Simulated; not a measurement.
# CrFeSbV, PBE: a self-consistent calculation at fixed positions

Program: an electronic-structure code (development build), plane waves with its own PAW datasets. The cell is a known structure type with other elements put in, at an estimated volume, with no exact symmetry. It was generated, and needn't be a real material.

## Input

Lengths are in Å, energies in eV and positions fractional. Keys for the starting density, mixing and convergence are left out.

```yaml
crystal:
  lattice:
    - [-0.06105158, 2.92548187, 3.15601891]
    - [3.21474881, 0.00850557, 3.08317475]
    - [3.13410775, 2.99258565, -0.0041708]
  atoms:
    - { symbol: Cr, position: [0.976407525, 0.003777644, 0.007922465], spin: 1.8, spin_axis: [0.0, 0.0, 1.0] }
    - { symbol: Fe, position: [0.21393626, 0.234789076, 0.286905594], spin: 2.41, spin_axis: [0.74965, 0.0, -0.66183] }
    - { symbol: Sb, position: [0.503245538, 0.492151667, 0.496958799] }
    - { symbol: V, position: [0.773700152, 0.74494298, 0.736595602] }
kpoints:
  mp_grid: { grid: [5, 5, 5], shift: [0.0, 0.0, 0.5] }
magnetization:
  noncollinear: true
  spin_orbit: false
scf:
  occupations: { method: gaussian, width: 0.0514 }
hamiltonian:
  pseudopotentials: { kind: paw }
  xc: pbe
basis:
  ecutwfc: 420
```

## Result

The moments were held by a constraint that the input above leaves out: spin_locking {"lock_directions": true}.

- Free energy: -17254.0895 eV per cell, -4313.5224 eV per atom (its zero depends on the PAW datasets)
- Energy extrapolated to zero smearing: -17254.0863 eV per cell
- Valence electrons: 58
- k-points at the start of the run: 63
- Spin: spinor wavefunctions
- Total spin moment of the cell: about (0.9, 0.0, 0.1) μB

Electrons near each atom are the smooth valence density's integral over a sphere (radii in Å: Cr 1.40, Fe 1.40, Sb 1.40, V 1.40). The spheres may overlap, only waves up to 11 Å⁻¹ are summed, and the values aren't ionic charges. The spin moments are the program's own, under a smooth weight round each atom that overlaps its neighbours', so an atom can show some of a neighbour's spin and they needn't add up to the total.

| Atom | Electrons | Spin moment (x, y, z), μB |
|---|---|---|
| Cr 1 | 13.43 | 0.01, 0.00, 2.15 |
| Fe 2 | 15.83 | 0.67, 0.00, -0.57 |
| Sb 3 | 13.43 | 0.00, 0.00, -0.03 |
| V 4 | 12.41 | 0.18, 0.00, -1.42 |

Long-wave Fourier components of the smooth valence density, as its integral over the cell times exp(-iG·r), in electrons:

| h k l | d, Å | Re | Im |
|---|---|---|---|
| 1 0 0 | 3.594 | 4.50 | -1.16 |
| 0 1 0 | 3.569 | 1.26 | -3.84 |
| 0 0 1 | 3.560 | -3.37 | -3.55 |
| 1 1 1 | 3.545 | -1.12 | 3.40 |
| 0 1 1 | 3.205 | -1.43 | 0.52 |
| 1 1 0 | 3.122 | -0.96 | -1.24 |
| 1 0 1 | 2.956 | -1.60 | 1.52 |
| 1 0 -1 | 2.246 | 28.7 | 3.84 |
| 1 2 1 | 2.226 | 29.4 | 2.72 |
| 1 -1 0 | 2.186 | 28.8 | 0.85 |
| 1 1 2 | 2.160 | 28.6 | -0.34 |
| 2 1 1 | 2.148 | 27.9 | 3.42 |
| 0 1 -1 | 2.144 | 28.0 | 2.93 |
| 1 -1 -1 | 1.925 | -3.67 | 4.14 |
